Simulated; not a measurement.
# TbPd2Si2Mn2Ge2O6, r2SCAN: a self-consistent calculation at fixed positions

Program: an electronic-structure code (development build), plane waves with its own PAW datasets. The cell is a stack of two films. It was generated, and needn't be a real material.

## Input

Lengths are in Å, energies in eV and positions fractional. Keys for the starting density, mixing and convergence are left out.

```yaml
crystal:
  lattice:
    - [4.595185, 0.050342, 0.049668]
    - [2.354933, 5.132856, -0.062238]
    - [0.095852, -0.147524, 8.969938]
  atoms:
    - { symbol: Tb, position: [0.536056, 0.984822, 0.180651] }
    - { symbol: Pd, position: [0.847928, 0.393267, 0.117569] }
    - { symbol: Pd, position: [0.271975, 0.526938, 0.30753] }
    - { symbol: Si, position: [0.916287, 0.315067, 0.360389] }
    - { symbol: Si, position: [0.225428, 0.584093, 0.055684] }
    - { symbol: Mn, position: [0.651518, 0.152636, 0.590588] }
    - { symbol: Mn, position: [0.268255, 0.891855, 0.733526] }
    - { symbol: Ge, position: [0.972294, 0.562692, 0.479648] }
    - { symbol: Ge, position: [0.004488, 0.44043, 0.829617] }
    - { symbol: O, position: [0.757052, 0.717226, 0.682257] }
    - { symbol: O, position: [0.136173, 0.810535, 0.497686] }
    - { symbol: O, position: [0.294053, 0.602511, 0.894573] }
    - { symbol: O, position: [0.220557, 0.296777, 0.61195] }
    - { symbol: O, position: [0.810881, 0.214358, 0.799916] }
    - { symbol: O, position: [0.335761, 0.128932, 0.924965] }
kpoints:
  mp_grid: { grid: [4, 4, 2], shift: [0.0, 0.0, 0.5] }
magnetization:
  spin_polarized: false
scf:
  occupations: { method: fermi_dirac }
  lower_state_search: standard
hamiltonian:
  pseudopotentials: { kind: paw }
  xc: r2scan
basis:
  ecutwfc: 500
```

## Result

- Free energy: -45014.4179 eV per cell, -3000.9612 eV per atom (its zero depends on the PAW datasets)
- Energy extrapolated to zero smearing: -45014.1735 eV per cell
- Valence electrons: 157
- k-points at the start of the run: 16
- Spin: not polarised

Electrons near each atom are the smooth valence density's integral over a sphere (radii in Å: Tb 1.40, Pd 1.40, Si 1.40, Mn 1.40, Ge 1.40, O 0.95). The spheres may overlap, only waves up to 11 Å⁻¹ are summed, and the values aren't ionic charges.

| Atom | Electrons |
|---|---|
| Tb 1 | 16.71 |
| Pd 2 | 17.56 |
| Pd 3 | 17.99 |
| Si 4 | 4.36 |
| Si 5 | 5.17 |
| Mn 6 | 14.56 |
| Mn 7 | 14.12 |
| Ge 8 | 14.86 |
| Ge 9 | 13.55 |
| O 10 | 5.67 |
| O 11 | 5.64 |
| O 12 | 5.95 |
| O 13 | 5.78 |
| O 14 | 5.63 |
| O 15 | 5.59 |

Long-wave Fourier components of the smooth valence density, as its integral over the cell times exp(-iG·r), in electrons:

| h k l | d, Å | Re | Im |
|---|---|---|---|
| 0 0 1 | 8.964 | -6.26 | 5.22 |
| 0 1 0 | 5.105 | -19.7 | -9.76 |
| 0 1 -1 | 4.502 | -1.43 | -22.2 |
| 0 0 2 | 4.482 | -17.0 | -12.9 |
| 0 1 1 | 4.373 | 1.49 | 4.18 |
| 1 1 0 | 4.225 | -20.1 | 3.29 |
| 1 0 0 | 4.154 | 10.7 | -9.01 |
| 1 1 1 | 3.831 | 7.72 | -18.6 |
| 1 0 1 | 3.818 | -2.77 | 13.1 |
| 1 1 -1 | 3.813 | -14.0 | -29.5 |
| 1 0 -1 | 3.721 | -9.77 | -7.83 |
| 0 1 -2 | 3.426 | 1.58 | 19.9 |
| 0 1 2 | 3.313 | -17.0 | -27.6 |
| 1 0 2 | 3.099 | 39.6 | 24.1 |

This state isn't known to be the ground state.
